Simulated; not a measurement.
# Ru4As8, PBE: a self-consistent calculation at fixed positions

Program: an electronic-structure code (development build), plane waves with its own PAW datasets. The cell is a known structure type with other elements put in, then strained and with its atoms displaced. It was generated, and needn't be a real material.

## Input

Lengths are in Å, energies in eV and positions fractional. Keys for the starting density, mixing and convergence are left out.

```yaml
crystal:
  lattice:
    - [6.19557, 0.000425, 0.000837]
    - [0.000417, 6.077129, -0.00021]
    - [-2.755977, -0.000379, 5.483467]
  atoms:
    - { symbol: Ru, position: [0.279354, 0.015668, 0.28673] }
    - { symbol: Ru, position: [0.715693, 0.508982, 0.218688] }
    - { symbol: Ru, position: [0.717543, 0.992424, 0.709333] }
    - { symbol: Ru, position: [0.267829, 0.480694, 0.786773] }
    - { symbol: As, position: [0.341928, 0.370647, 0.184243] }
    - { symbol: As, position: [0.656013, 0.866582, 0.328803] }
    - { symbol: As, position: [0.658082, 0.634301, 0.827867] }
    - { symbol: As, position: [0.335713, 0.126492, 0.683785] }
    - { symbol: As, position: [0.16017, 0.633831, 0.370026] }
    - { symbol: As, position: [0.837824, 0.126769, 0.133411] }
    - { symbol: As, position: [0.857094, 0.356711, 0.628778] }
    - { symbol: As, position: [0.156201, 0.866429, 0.860259] }
kpoints:
  mp_grid: { grid: [3, 3, 4], shift: [0.0, 0.0, 0.0] }
magnetization:
  spin_polarized: false
scf:
  occupations: { method: fermi_dirac }
  lower_state_search: "off"
hamiltonian:
  pseudopotentials: { kind: paw }
  xc: pbe
basis:
  ecutwfc: 420
```

## Result

- Free energy: -62366.2570 eV per cell, -5197.1881 eV per atom (its zero depends on the PAW datasets)
- Energy extrapolated to zero smearing: -62366.1206 eV per cell
- Valence electrons: 184
- k-points at the start of the run: 19
- Spin: not polarised

Electrons near each atom are the smooth valence density's integral over a sphere (radii in Å: Ru 1.40, As 1.40). The spheres may overlap, only waves up to 11 Å⁻¹ are summed, and the values aren't ionic charges.

| Atom | Electrons |
|---|---|
| Ru 1 | 15.52 |
| Ru 2 | 15.54 |
| Ru 3 | 15.55 |
| Ru 4 | 15.57 |
| As 5 | 14.47 |
| As 6 | 14.46 |
| As 7 | 14.27 |
| As 8 | 14.44 |
| As 9 | 14.11 |
| As 10 | 14.12 |
| As 11 | 14.21 |
| As 12 | 14.15 |

Long-wave Fourier components of the smooth valence density, as its integral over the cell times exp(-iG·r), in electrons:

| h k l | d, Å | Re | Im |
|---|---|---|---|
| 0 1 0 | 6.077 | 1.32 | -1.07 |
| 1 0 0 | 5.536 | -8.74 | -1.21 |
| 0 0 1 | 5.484 | -1.75 | 0.10 |
| 1 0 -1 | 5.248 | -2.43 | -2.59 |
| 1 1 0 | 4.093 | -4.54 | 0.04 |
| 1 -1 0 | 4.092 | 3.08 | 2.37 |
| 0 1 -1 | 4.071 | -4.18 | -1.42 |
| 0 1 1 | 4.071 | -3.69 | 1.78 |
| 1 1 -1 | 3.972 | 21.7 | 2.56 |
| 1 -1 -1 | 3.972 | 24.6 | -0.04 |
| 1 0 1 | 3.237 | 0.58 | 2.63 |
| 2 0 -1 | 3.092 | -1.81 | -1.07 |
| 1 0 -2 | 3.064 | -6.18 | 4.74 |
| 0 2 0 | 3.039 | 30.7 | 0.04 |

This state isn't known to be the ground state.
